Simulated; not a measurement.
# B4Np2, PBE +U: a self-consistent calculation at fixed positions

Program: an electronic-structure code (development build), plane waves with its own PAW datasets. The cell matches entry 4027827 of the Crystallography Open Database, at 1.044 times its volume per atom.

## Input

Lengths are in Å, energies in eV and positions fractional. Keys for the starting density, mixing and convergence are left out.

```yaml
crystal:
  lattice:
    - [6.42042648, 0.0, 0.0]
    - [-1.60510662, 2.78012581, 0.0]
    - [0.0, 0.0, 4.0317844]
  atoms:
    - { symbol: B, position: [0.16665, 0.6667, 0.5] }
    - { symbol: B, position: [0.66665, 0.6667, 0.5] }
    - { symbol: B, position: [0.3333, 0.3333, 0.5] }
    - { symbol: B, position: [0.8333, 0.3333, 0.5] }
    - { symbol: Np, position: [0.0, 0.0, 0.0], spin: 3.0 }
    - { symbol: Np, position: [0.5, 0.0, 0.0], spin: -3.0 }
kpoints:
  mp_grid: { grid: [3, 6, 5], shift: [0.0, 0.0, 0.5] }
magnetization:
  spin_polarized: true
scf:
  occupations: { method: gaussian, width: 0.0662 }
hamiltonian:
  pseudopotentials: { kind: paw }
  xc: pbe
  hubbard:
    projectors: all-electron-ortho-atomic
    sites: [{ species: Np, l: f, u_eff: 6.16 }]
basis:
  ecutwfc: 420
```

## Result

- Free energy: -29749.4121 eV per cell, -4958.2353 eV per atom (its zero depends on the PAW datasets)
- Energy extrapolated to zero smearing: -29749.4098 eV per cell
- Valence electrons: 42
- k-points at the start of the run: 46 (the crystal's symmetry wasn't imposed)
- Spin: collinear
- Total spin moment of the cell: about 0.0 μB

Electrons near each atom are the smooth valence density's integral over a sphere (radii in Å: B 1.15, Np 1.40). The spheres may overlap, only waves up to 11 Å⁻¹ are summed, and the values aren't ionic charges. The spin moments are the program's own, from other spheres that don't overlap.

| Atom | Electrons | Spin moment, μB |
|---|---|---|
| B 1 | 3.11 | -0.02 |
| B 2 | 3.11 | 0.02 |
| B 3 | 3.11 | 0.02 |
| B 4 | 3.11 | -0.02 |
| Np 5 | 12.38 | 3.53 |
| Np 6 | 12.38 | -3.53 |

Long-wave Fourier components of the smooth valence density, as the integral over the cell of the density times exp(-iG·r), in electrons:

| h k l | d, Å | Re | Im |
|---|---|---|---|
| 0 0 1 | 4.032 | 10.4 | 0.00 |
| 2 0 0 | 2.780 | 9.15 | 0.00 |
| 2 -1 0 | 2.780 | 9.13 | 0.00 |
| 0 1 0 | 2.780 | 9.13 | 0.00 |
| 2 0 1 | 2.289 | 9.72 | 0.00 |
| 2 0 -1 | 2.289 | 9.72 | 0.00 |
| 2 -1 1 | 2.289 | 9.70 | 0.00 |
| 2 -1 -1 | 2.289 | 9.70 | 0.00 |
| 0 1 1 | 2.289 | 9.70 | 0.00 |
| 0 1 -1 | 2.289 | 9.70 | 0.00 |
| 0 0 2 | 2.016 | 7.97 | 0.00 |
| 2 0 2 | 1.632 | 2.57 | 0.00 |
| 2 0 -2 | 1.632 | 2.57 | 0.00 |
| 2 -1 2 | 1.632 | 2.48 | 0.00 |

This state isn't known to be the ground state. An open f shell has many self-consistent states, and a run often ends in a higher one.
